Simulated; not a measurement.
# F8Zn4Ge4, a composed functional: a self-consistent calculation at fixed positions

Program: an electronic-structure code (development build), plane waves with its own PAW datasets. The cell is a known structure type with other elements put in, at an estimated volume. It was generated, and needn't be a real material.

## Input

Lengths are in Å, energies in eV and positions fractional. Keys for the starting density, mixing and convergence are left out.

```yaml
crystal:
  lattice:
    - [5.624832, 0.0, 0.0]
    - [0.0, 6.642748, 0.0]
    - [0.0, 0.0, 5.356689]
  atoms:
    - { symbol: F, position: [0.07, 0.115, 0.365] }
    - { symbol: F, position: [0.93, 0.885, 0.865] }
    - { symbol: F, position: [0.43, 0.615, 0.865] }
    - { symbol: F, position: [0.57, 0.385, 0.365] }
    - { symbol: Zn, position: [0.083, 0.62, 0.0] }
    - { symbol: Zn, position: [0.917, 0.38, 0.5] }
    - { symbol: Zn, position: [0.417, 0.12, 0.5] }
    - { symbol: Zn, position: [0.583, 0.88, 0.0] }
    - { symbol: Ge, position: [0.083, 0.125, 0.0] }
    - { symbol: Ge, position: [0.917, 0.875, 0.5] }
    - { symbol: Ge, position: [0.417, 0.625, 0.5] }
    - { symbol: Ge, position: [0.583, 0.375, 0.0] }
    - { symbol: F, position: [0.095, 0.64, 0.385] }
    - { symbol: F, position: [0.905, 0.36, 0.885] }
    - { symbol: F, position: [0.405, 0.14, 0.885] }
    - { symbol: F, position: [0.595, 0.86, 0.385] }
kpoints:
  mp_grid: { grid: [3, 3, 4], shift: [0.5, 0.0, 0.0] }
magnetization:
  spin_polarized: false
scf:
  occupations: { method: fermi_dirac }
  lower_state_search: "off"
hamiltonian:
  pseudopotentials: { kind: paw }
  xc: { exchange: r2scan, correlation: pbe }
basis:
  ecutwfc: 500
```

## Result

- Free energy: -36965.4818 eV per cell, -2310.3426 eV per atom (its zero depends on the PAW datasets)
- Energy extrapolated to zero smearing: -36965.4069 eV per cell
- Valence electrons: 160
- k-points at the start of the run: 12
- Spin: not polarised

Electrons near each atom are the smooth valence density's integral over a sphere (radii in Å: F 0.96, Zn 1.40, Ge 1.40). The spheres may overlap, only waves up to 11 Å⁻¹ are summed, and the values aren't ionic charges.

| Atom | Electrons |
|---|---|
| F 1 | 6.86 |
| F 2 | 6.86 |
| F 3 | 6.86 |
| F 4 | 6.86 |
| Zn 5 | 11.29 |
| Zn 6 | 11.29 |
| Zn 7 | 11.29 |
| Zn 8 | 11.29 |
| Ge 9 | 13.39 |
| Ge 10 | 13.39 |
| Ge 11 | 13.39 |
| Ge 12 | 13.39 |
| F 13 | 6.87 |
| F 14 | 6.87 |
| F 15 | 6.87 |
| F 16 | 6.87 |

Long-wave Fourier components of the smooth valence density, as its integral over the cell times exp(-iG·r), in electrons:

| h k l | d, Å | Re | Im |
|---|---|---|---|
| 1 1 0 | 4.293 | 6.50 | 0.00 |
| 1 -1 0 | 4.293 | 6.50 | 0.00 |
| 0 1 1 | 4.170 | 0.33 | -8.33 |
| 0 1 -1 | 4.170 | -0.33 | -8.33 |
| 1 1 1 | 3.350 | -0.02 | -2.68 |
| 1 1 -1 | 3.350 | 0.02 | -2.68 |
| 1 -1 1 | 3.350 | -0.02 | -2.68 |
| 1 -1 -1 | 3.350 | 0.02 | -2.68 |
| 0 2 0 | 3.321 | 0.87 | 0.00 |
| 1 2 0 | 2.860 | -55.2 | 0.00 |
| 1 -2 0 | 2.860 | 55.2 | 0.00 |
| 2 0 0 | 2.812 | 55.9 | 0.00 |
| 0 0 2 | 2.678 | 67.8 | 40.0 |
| 2 1 0 | 2.590 | 0.81 | 0.00 |

This state isn't known to be the ground state.
